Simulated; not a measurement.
# Pt2Fe2S4, PBE +U with spin-orbit coupling: a self-consistent calculation at fixed positions

Program: an electronic-structure code (development build), plane waves with its own PAW datasets. The cell is a known structure type with other elements put in, then strained and with its atoms displaced. It was generated, and needn't be a real material.

## Input

Lengths are in Å, energies in eV and positions fractional. Keys for the starting density, mixing and convergence are left out.

```yaml
crystal:
  lattice:
    - [-0.023402, 5.374839, 0.018988]
    - [5.325368, -0.023402, -0.060113]
    - [2.710951, 2.656777, -5.329829]
  atoms:
    - { symbol: Pt, position: [0.016591, 0.003524, 0.972812] }
    - { symbol: Pt, position: [0.745488, 0.262382, 0.479674] }
    - { symbol: Fe, position: [0.525947, 0.48581, 0.003663], spin: 4, spin_axis: [-0.00435, 0.99998, 0.00353] }
    - { symbol: Fe, position: [0.246261, 0.729367, 0.487695], spin: 4, spin_axis: [-0.00435, 0.99998, 0.00353] }
    - { symbol: S, position: [0.402378, 0.465496, 0.702169] }
    - { symbol: S, position: [0.607013, 0.067041, 0.242558] }
    - { symbol: S, position: [0.85465, 0.853745, 0.756776] }
    - { symbol: S, position: [0.184793, 0.620993, 0.233194] }
kpoints:
  mp_grid: { grid: [4, 4, 4], shift: [0.0, 0.5, 0.5] }
magnetization:
  noncollinear: true
  spin_orbit: true
scf:
  occupations: { method: fermi_dirac }
hamiltonian:
  pseudopotentials: { kind: paw_fr }
  xc: pbe
  hubbard:
    projectors: all-electron-ortho-atomic
    sites: [{ species: Fe, l: d, u_eff: 5.69 }]
basis:
  ecutwfc: 420
```

## Result

- Free energy: -37679.1841 eV per cell, -4709.8980 eV per atom (its zero depends on the PAW datasets)
- Energy extrapolated to zero smearing: -37679.0954 eV per cell
- Valence electrons: 92
- k-points at the start of the run: 64
- Spin: spinor wavefunctions
- Total spin moment of the cell: about (-0.8, 5.5, -1.1) μB

Electrons near each atom are the smooth valence density's integral over a sphere (radii in Å: Pt 1.40, Fe 1.40, S 1.32). The spheres may overlap, only waves up to 11 Å⁻¹ are summed, and the values aren't ionic charges. The spin moments are the program's own, under a smooth weight round each atom that overlaps its neighbours', so an atom can show some of a neighbour's spin and they needn't add up to the total.

| Atom | Electrons | Spin moment (x, y, z), μB |
|---|---|---|
| Pt 1 | 16.92 | 0.03, -0.15, 0.02 |
| Pt 2 | 16.84 | -0.02, -0.17, 0.01 |
| Fe 3 | 15.75 | -1.14, 2.55, -1.55 |
| Fe 4 | 16.23 | 0.35, 2.91, 0.53 |
| S 5 | 5.69 | 0.01, 0.10, 0.01 |
| S 6 | 5.62 | 0.00, 0.05, 0.00 |
| S 7 | 5.63 | -0.02, 0.01, -0.03 |
| S 8 | 5.64 | -0.01, 0.06, -0.01 |

Eigenvalues of the Hubbard occupation matrices (spin and orbital together):

- Fe 3 3d: 0.07 0.10 0.15 0.20 0.96 0.98 0.98 0.98 0.99 0.99
- Fe 4 3d: 0.10 0.12 0.18 0.30 0.94 0.95 0.97 0.98 0.98 0.99

Long-wave Fourier components of the smooth valence density, as its integral over the cell times exp(-iG·r), in electrons:

| h k l | d, Å | Re | Im |
|---|---|---|---|
| 0 0 1 | 5.308 | -0.56 | -0.94 |
| 1 0 0 | 4.809 | -1.71 | 1.18 |
| 0 1 1 | 4.803 | 2.70 | 0.80 |
| 1 0 1 | 4.782 | 0.84 | 4.31 |
| 0 1 0 | 4.717 | -2.83 | 1.30 |
| 1 -1 0 | 3.799 | -0.25 | -0.52 |
| 1 1 1 | 3.766 | 0.09 | -2.87 |
| 1 -1 -1 | 3.120 | 42.9 | -18.4 |
| 1 1 2 | 3.088 | 45.3 | -3.63 |
| 1 -1 1 | 3.059 | 43.8 | 9.99 |
| 1 1 0 | 3.056 | 45.4 | 8.43 |
| 0 1 2 | 2.978 | -2.62 | 2.64 |
| 1 0 -1 | 2.965 | 0.74 | -0.80 |
| 1 0 2 | 2.946 | -1.86 | 5.12 |

This state isn't known to be the ground state.
